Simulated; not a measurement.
# Ru2Hg6, a composed functional: a self-consistent calculation at fixed positions

Program: an electronic-structure code (development build), plane waves with its own PAW datasets. The cell is a known structure type with other elements put in, at an estimated volume. It was generated, and needn't be a real material.

## Input

Lengths are in Å, energies in eV and positions fractional. Keys for the starting density, mixing and convergence are left out.

```yaml
crystal:
  lattice:
    - [0.0, 4.446859, 0.0]
    - [4.446859, 0.0, 0.0]
    - [2.22343, 2.22343, -9.173992]
  atoms:
    - { symbol: Ru, position: [0.11755, 0.11755, 0.7649] }
    - { symbol: Ru, position: [0.88245, 0.88245, 0.2351] }
    - { symbol: Hg, position: [0.5, 0.0, 0.0] }
    - { symbol: Hg, position: [0.0, 0.5, 0.0] }
    - { symbol: Hg, position: [0.75, 0.25, 0.5] }
    - { symbol: Hg, position: [0.25, 0.75, 0.5] }
    - { symbol: Hg, position: [0.62872, 0.62872, 0.74256] }
    - { symbol: Hg, position: [0.37128, 0.37128, 0.25744] }
kpoints:
  mp_grid: { grid: [4, 4, 2], shift: [0.5, 0.5, 0.0] }
magnetization:
  spin_polarized: false
scf:
  occupations: { method: fermi_dirac }
  lower_state_search: "off"
hamiltonian:
  pseudopotentials: { kind: paw }
  xc: { exchange: r2scan, correlation: pbe }
basis:
  ecutwfc: 500
```

## Result

- Free energy: -94731.6274 eV per cell, -11841.4534 eV per atom (its zero depends on the PAW datasets)
- Energy extrapolated to zero smearing: -94731.5313 eV per cell
- Valence electrons: 152
- k-points at the start of the run: 12
- Spin: not polarised

Electrons near each atom are the smooth valence density's integral over a sphere (radii in Å: Ru 1.40, Hg 1.40). The spheres may overlap, only waves up to 11 Å⁻¹ are summed, and the values aren't ionic charges.

| Atom | Electrons |
|---|---|
| Ru 1 | 14.67 |
| Ru 2 | 14.67 |
| Hg 3 | 18.52 |
| Hg 4 | 18.52 |
| Hg 5 | 18.49 |
| Hg 6 | 18.49 |
| Hg 7 | 18.50 |
| Hg 8 | 18.50 |

Long-wave Fourier components of the smooth valence density, as its integral over the cell times exp(-iG·r), in electrons:

| h k l | d, Å | Re | Im |
|---|---|---|---|
| 0 0 1 | 9.174 | 1.05 | 0.00 |
| 0 0 2 | 4.587 | 7.26 | 0.00 |
| 0 1 0 | 4.322 | -3.29 | 0.00 |
| 0 1 1 | 4.322 | -3.29 | 0.00 |
| 1 0 0 | 4.322 | -3.29 | 0.00 |
| 1 0 1 | 4.322 | -3.29 | 0.00 |
| 0 1 2 | 3.597 | 8.14 | 0.00 |
| 0 1 -1 | 3.597 | 8.14 | 0.00 |
| 1 0 2 | 3.597 | 8.14 | 0.00 |
| 1 0 -1 | 3.597 | 8.14 | 0.00 |
| 1 1 1 | 3.144 | -5.91 | 0.00 |
| 1 -1 0 | 3.144 | -5.90 | 0.00 |
| 0 0 3 | 3.058 | -1.93 | 0.00 |
| 1 1 0 | 2.974 | 0.63 | 0.00 |

This state isn't known to be the ground state.
